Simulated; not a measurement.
# CeMg, a composed functional: a self-consistent calculation at fixed positions

Program: an electronic-structure code (development build), plane waves with its own PAW datasets. The cell is a known structure type with other elements put in, then strained and with its atoms displaced. It was generated, and needn't be a real material.

## Input

Lengths are in Å, energies in eV and positions fractional. Keys for the starting density, mixing and convergence are left out.

```yaml
crystal:
  lattice:
    - [4.153691, 0.046636, 0.129878]
    - [0.046636, 3.704689, -0.057159]
    - [0.129878, -0.057159, 3.889262]
  atoms:
    - { symbol: Ce, position: [0.508919, 0.447062, 0.441782] }
    - { symbol: Mg, position: [0.978204, 0.979709, 0.993087] }
kpoints:
  mp_grid: { grid: [4, 5, 5], shift: [0.5, 0.0, 0.0] }
magnetization:
  spin_polarized: false
scf:
  occupations: { method: fermi_dirac }
  lower_state_search: standard
hamiltonian:
  pseudopotentials: { kind: paw }
  xc: { exchange: r2scan, correlation: pbe }
basis:
  ecutwfc: 500
```

## Result

- Free energy: -8514.9165 eV per cell, -4257.4582 eV per atom (its zero depends on the PAW datasets)
- Energy extrapolated to zero smearing: -8514.8392 eV per cell
- Valence electrons: 22
- k-points at the start of the run: 50
- Spin: not polarised

Electrons near each atom are the smooth valence density's integral over a sphere (radii in Å: Ce 1.40, Mg 1.40). The spheres may overlap, only waves up to 11 Å⁻¹ are summed, and the values aren't ionic charges.

| Atom | Electrons |
|---|---|
| Ce 1 | 9.26 |
| Mg 2 | 8.93 |

Long-wave Fourier components of the smooth valence density, as its integral over the cell times exp(-iG·r), in electrons:

| h k l | d, Å | Re | Im |
|---|---|---|---|
| 1 0 0 | 4.146 | 1.14 | 1.53 |
| 0 0 1 | 3.882 | 1.92 | -1.99 |
| 0 1 0 | 3.703 | 1.99 | -1.00 |
| 1 0 1 | 2.930 | 10.9 | 2.55 |
| 1 1 0 | 2.797 | 10.3 | 2.86 |
| 1 0 -1 | 2.746 | 10.2 | -0.92 |
| 1 -1 0 | 2.728 | 10.2 | -1.33 |
| 0 1 -1 | 2.722 | 10.4 | 0.45 |
| 0 1 1 | 2.638 | 9.23 | 3.38 |
| 1 -1 1 | 2.304 | 3.52 | 0.39 |
| 1 1 1 | 2.292 | 3.78 | 0.31 |
| 1 1 -1 | 2.248 | 3.49 | 1.54 |
| 1 -1 -1 | 2.166 | 4.37 | 1.26 |
| 2 0 0 | 2.073 | 7.52 | 1.36 |

This state isn't known to be the ground state.
